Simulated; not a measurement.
# Y6SnRb2, a composed functional: a self-consistent calculation at fixed positions

Program: an electronic-structure code (development build), plane waves with its own PAW datasets. The cell is a known structure type with other elements put in, at an estimated volume. It was generated, and needn't be a real material.

## Input

Lengths are in Å, energies in eV and positions fractional. Keys for the starting density, mixing and convergence are left out.

```yaml
crystal:
  lattice:
    - [0.0, 5.140614, 5.140614]
    - [5.140614, 0.0, 5.140614]
    - [5.140614, 5.140614, 0.0]
  atoms:
    - { symbol: "Y", position: [0.74535, 0.25465, 0.25465] }
    - { symbol: "Y", position: [0.25465, 0.74535, 0.25465] }
    - { symbol: "Y", position: [0.25465, 0.74535, 0.74535] }
    - { symbol: "Y", position: [0.74535, 0.25465, 0.74535] }
    - { symbol: "Y", position: [0.25465, 0.25465, 0.74535] }
    - { symbol: "Y", position: [0.74535, 0.74535, 0.25465] }
    - { symbol: Sn, position: [0.5, 0.5, 0.5] }
    - { symbol: Rb, position: [0.25, 0.25, 0.25] }
    - { symbol: Rb, position: [0.75, 0.75, 0.75] }
kpoints:
  mp_grid: { grid: [3, 3, 3], shift: [0.0, 0.0, 0.0] }
magnetization:
  spin_polarized: false
scf:
  occupations: { method: gaussian, width: 0.0226 }
  lower_state_search: "off"
hamiltonian:
  pseudopotentials: { kind: paw }
  xc: { exchange: { slater: 0.78, pbe: 0.22 }, correlation: pbe }
basis:
  ecutwfc: 420
```

## Result

- Free energy: -34582.1738 eV per cell, -3842.4638 eV per atom (its zero depends on the PAW datasets)
- Energy extrapolated to zero smearing: -34582.1736 eV per cell
- Valence electrons: 98
- k-points at the start of the run: 4
- Spin: not polarised

Electrons near each atom are the smooth valence density's integral over a sphere (radii in Å: Y 1.40, Sn 1.40, Rb 1.40). The spheres may overlap, only waves up to 11 Å⁻¹ are summed, and the values aren't ionic charges.

| Atom | Electrons |
|---|---|
| Y 1 | 9.03 |
| Y 2 | 9.03 |
| Y 3 | 9.03 |
| Y 4 | 9.03 |
| Y 5 | 9.03 |
| Y 6 | 9.03 |
| Sn 7 | 13.34 |
| Rb 8 | 7.53 |
| Rb 9 | 7.53 |

Long-wave Fourier components of the smooth valence density, as its integral over the cell times exp(-iG·r), in electrons:

| h k l | d, Å | Re | Im |
|---|---|---|---|
| 0 0 1 | 5.936 | -13.6 | 0.00 |
| 0 1 0 | 5.936 | -13.6 | 0.00 |
| 1 0 0 | 5.936 | -13.6 | 0.00 |
| 1 1 1 | 5.936 | -13.6 | 0.00 |
| 0 1 1 | 5.141 | 14.8 | 0.00 |
| 1 0 1 | 5.141 | 14.8 | 0.00 |
| 1 1 0 | 5.141 | 14.8 | 0.00 |
| 0 1 -1 | 3.635 | 7.24 | 0.00 |
| 1 0 -1 | 3.635 | 7.24 | 0.00 |
| 1 1 2 | 3.635 | 7.24 | 0.00 |
| 1 2 1 | 3.635 | 7.24 | 0.00 |
| 1 -1 0 | 3.635 | 7.24 | 0.00 |
| 2 1 1 | 3.635 | 7.24 | 0.00 |
| 0 1 2 | 3.100 | -7.94 | 0.00 |

This state isn't known to be the ground state.
